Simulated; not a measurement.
# B6Th, a composed functional: a self-consistent calculation at fixed positions

Program: an electronic-structure code (development build), plane waves with its own PAW datasets. The cell is strained, with displaced atoms. It was generated, and needn't be a real material.

## Input

Lengths are in Å, energies in eV and positions fractional. Keys for the starting density, mixing and convergence are left out.

```yaml
crystal:
  lattice:
    - [4.034106, -0.019109, 0.001523]
    - [-0.019109, 4.034504, 0.014612]
    - [0.001523, 0.014612, 4.022977]
  atoms:
    - { symbol: B, position: [0.220106, 0.498824, 0.473452] }
    - { symbol: B, position: [0.48756, 0.218728, 0.46168] }
    - { symbol: B, position: [0.804917, 0.48966, 0.467799] }
    - { symbol: B, position: [0.488579, 0.849988, 0.524703] }
    - { symbol: B, position: [0.503349, 0.520722, 0.200511] }
    - { symbol: B, position: [0.519481, 0.516593, 0.829472] }
    - { symbol: Th, position: [0.020133, 0.002514, 0.002062] }
kpoints:
  mp_grid: { grid: [5, 5, 5], shift: [0.5, 0.5, 0.0] }
magnetization:
  spin_polarized: false
scf:
  occupations: { method: fermi_dirac }
  lower_state_search: "off"
hamiltonian:
  pseudopotentials: { kind: paw }
  xc: { exchange: b88, correlation: lyp }
basis:
  ecutwfc: 420
```

## Result

- Free energy: -14204.5226 eV per cell, -2029.2175 eV per atom (its zero depends on the PAW datasets)
- Energy extrapolated to zero smearing: -14204.4883 eV per cell
- Valence electrons: 30
- k-points at the start of the run: 63
- Spin: not polarised

Electrons near each atom are the smooth valence density's integral over a sphere (radii in Å: B 1.15, Th 1.40). The spheres may overlap, only waves up to 11 Å⁻¹ are summed, and the values aren't ionic charges.

| Atom | Electrons |
|---|---|
| B 1 | 3.91 |
| B 2 | 4.14 |
| B 3 | 3.65 |
| B 4 | 3.60 |
| B 5 | 4.22 |
| B 6 | 3.58 |
| Th 7 | 8.65 |

Long-wave Fourier components of the smooth valence density, as its integral over the cell times exp(-iG·r), in electrons:

| h k l | d, Å | Re | Im |
|---|---|---|---|
| 0 1 0 | 4.034 | -0.27 | -0.13 |
| 1 0 0 | 4.034 | -0.86 | -0.91 |
| 0 0 1 | 4.023 | -0.14 | -1.19 |
| 1 -1 0 | 2.866 | 4.33 | -0.54 |
| 0 1 1 | 2.859 | 3.48 | 1.15 |
| 1 0 1 | 2.850 | 4.14 | 0.04 |
| 1 0 -1 | 2.847 | 4.35 | -0.14 |
| 1 1 0 | 2.839 | 4.27 | -0.77 |
| 0 1 -1 | 2.838 | 4.38 | -0.22 |
| 1 -1 -1 | 2.339 | 4.37 | 0.09 |
| 1 -1 1 | 2.329 | 3.79 | -0.14 |
| 1 1 1 | 2.326 | 4.34 | -0.73 |
| 1 1 -1 | 2.313 | 3.50 | -0.52 |
| 0 2 0 | 2.017 | 2.83 | 0.12 |

This state isn't known to be the ground state.
